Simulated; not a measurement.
# GdRe2Al3, a composed functional: a self-consistent calculation at fixed positions

Program: an electronic-structure code (development build), plane waves with its own PAW datasets. The cell is a known structure type with other elements put in, then strained and with its atoms displaced. It was generated, and needn't be a real material.

## Input

Lengths are in Å, energies in eV and positions fractional. Keys for the starting density, mixing and convergence are left out.

```yaml
crystal:
  lattice:
    - [5.438357, -0.049717, 0.007306]
    - [-2.762234, 4.702808, 0.024984]
    - [0.005682, 0.025719, 4.314139]
  atoms:
    - { symbol: Gd, position: [0.002295, 0.005372, 0.968015] }
    - { symbol: Re, position: [0.306241, 0.665047, 0.021364] }
    - { symbol: Re, position: [0.685372, 0.344186, 0.012881] }
    - { symbol: Al, position: [0.517291, 0.996766, 0.48018] }
    - { symbol: Al, position: [0.504334, 0.47864, 0.520912] }
    - { symbol: Al, position: [0.988481, 0.472408, 0.515198] }
kpoints:
  mp_grid: { grid: [4, 4, 4], shift: [0.5, 0.0, 0.5] }
magnetization:
  spin_polarized: false
scf:
  occupations: { method: fermi_dirac }
  lower_state_search: "off"
hamiltonian:
  pseudopotentials: { kind: paw }
  xc: { exchange: { pbe: 0.62, rpw86: 0.38 }, correlation: pbe }
basis:
  ecutwfc: 420
```

## Result

- Free energy: -32767.7106 eV per cell, -5461.2851 eV per atom (its zero depends on the PAW datasets)
- Energy extrapolated to zero smearing: -32767.3016 eV per cell
- Valence electrons: 57
- k-points at the start of the run: 32
- Spin: not polarised

Electrons near each atom are the smooth valence density's integral over a sphere (radii in Å: Gd 1.40, Re 1.40, Al 1.40). The spheres may overlap, only waves up to 11 Å⁻¹ are summed, and the values aren't ionic charges.

| Atom | Electrons |
|---|---|
| Gd 1 | 15.89 |
| Re 2 | 13.59 |
| Re 3 | 13.67 |
| Al 4 | 2.47 |
| Al 5 | 2.37 |
| Al 6 | 2.58 |

Long-wave Fourier components of the smooth valence density, as its integral over the cell times exp(-iG·r), in electrons:

| h k l | d, Å | Re | Im |
|---|---|---|---|
| 1 -1 0 | 4.739 | -1.34 | -0.39 |
| 0 1 0 | 4.677 | -0.01 | -0.58 |
| 1 0 0 | 4.664 | 3.77 | -0.09 |
| 0 0 1 | 4.314 | 31.1 | 0.45 |
| 1 -1 -1 | 3.196 | 1.10 | -3.91 |
| 0 1 1 | 3.190 | 2.84 | 3.00 |
| 1 -1 1 | 3.184 | 1.70 | 3.01 |
| 1 0 1 | 3.180 | 4.73 | 2.54 |
| 1 0 -1 | 3.154 | 5.55 | -3.35 |
| 0 1 -1 | 3.152 | 1.76 | -2.88 |
| 1 -2 0 | 2.727 | 23.9 | 1.82 |
| 2 -1 0 | 2.719 | 23.4 | 1.22 |
| 1 1 0 | 2.684 | 23.3 | -0.52 |
| 2 -2 0 | 2.369 | 4.74 | -0.15 |

This state isn't known to be the ground state.
